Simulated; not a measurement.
# YSi2Pt2, r2SCAN: a self-consistent calculation at fixed positions

Program: an electronic-structure code (development build), plane waves with its own PAW datasets. The cell is disordered. It was generated, and needn't be a real material.

## Input

Lengths are in Å, energies in eV and positions fractional. Keys for the starting density, mixing and convergence are left out.

```yaml
crystal:
  lattice:
    - [4.674432, 0.463561, -0.076184]
    - [-0.74618, 4.623604, 0.012937]
    - [0.656813, -0.16319, 4.010041]
  atoms:
    - { symbol: "Y", position: [0.293157, 0.623818, 0.235595] }
    - { symbol: Si, position: [0.681077, 0.384298, 0.633815] }
    - { symbol: Si, position: [0.22821, 0.205923, 0.693782] }
    - { symbol: Pt, position: [0.771042, 0.874297, 0.576878] }
    - { symbol: Pt, position: [0.810502, 0.185352, 0.097891] }
kpoints:
  mp_grid: { grid: [4, 4, 5], shift: [0.0, 0.5, 0.5] }
magnetization:
  spin_polarized: false
scf:
  occupations: { method: fermi_dirac }
  lower_state_search: "off"
hamiltonian:
  pseudopotentials: { kind: paw }
  xc: r2scan
basis:
  ecutwfc: 500
```

## Result

- Free energy: -30213.9890 eV per cell, -6042.7978 eV per atom (its zero depends on the PAW datasets)
- Energy extrapolated to zero smearing: -30213.9675 eV per cell
- Valence electrons: 55
- k-points at the start of the run: 40
- Spin: not polarised

Electrons near each atom are the smooth valence density's integral over a sphere (radii in Å: Y 1.40, Si 1.40, Pt 1.40). The spheres may overlap, only waves up to 11 Å⁻¹ are summed, and the values aren't ionic charges.

| Atom | Electrons |
|---|---|
| Y 1 | 8.91 |
| Si 2 | 4.30 |
| Si 3 | 3.67 |
| Pt 4 | 17.43 |
| Pt 5 | 17.51 |

Long-wave Fourier components of the smooth valence density, as the integral over the cell of the density times exp(-iG·r), in electrons:

| h k l | d, Å | Re | Im |
|---|---|---|---|
| 0 1 0 | 4.668 | 9.22 | -1.46 |
| 1 0 0 | 4.645 | 4.51 | 20.2 |
| 0 0 1 | 4.020 | -2.33 | -5.13 |
| 1 -1 0 | 3.383 | -0.63 | 19.3 |
| 1 0 1 | 3.270 | -1.83 | -2.76 |
| 1 1 0 | 3.208 | 9.22 | 11.2 |
| 0 1 -1 | 3.132 | 1.00 | -19.1 |
| 0 1 1 | 2.967 | -7.42 | -9.43 |
| 1 0 -1 | 2.852 | 5.76 | -1.30 |
| 1 -1 1 | 2.788 | -7.17 | 12.2 |
| 1 1 1 | 2.581 | 11.9 | -17.7 |
| 1 1 -1 | 2.440 | 12.8 | 5.34 |
| 1 -1 -1 | 2.427 | -16.2 | -7.92 |
| 0 2 0 | 2.334 | -5.99 | -1.17 |

This state isn't known to be the ground state.
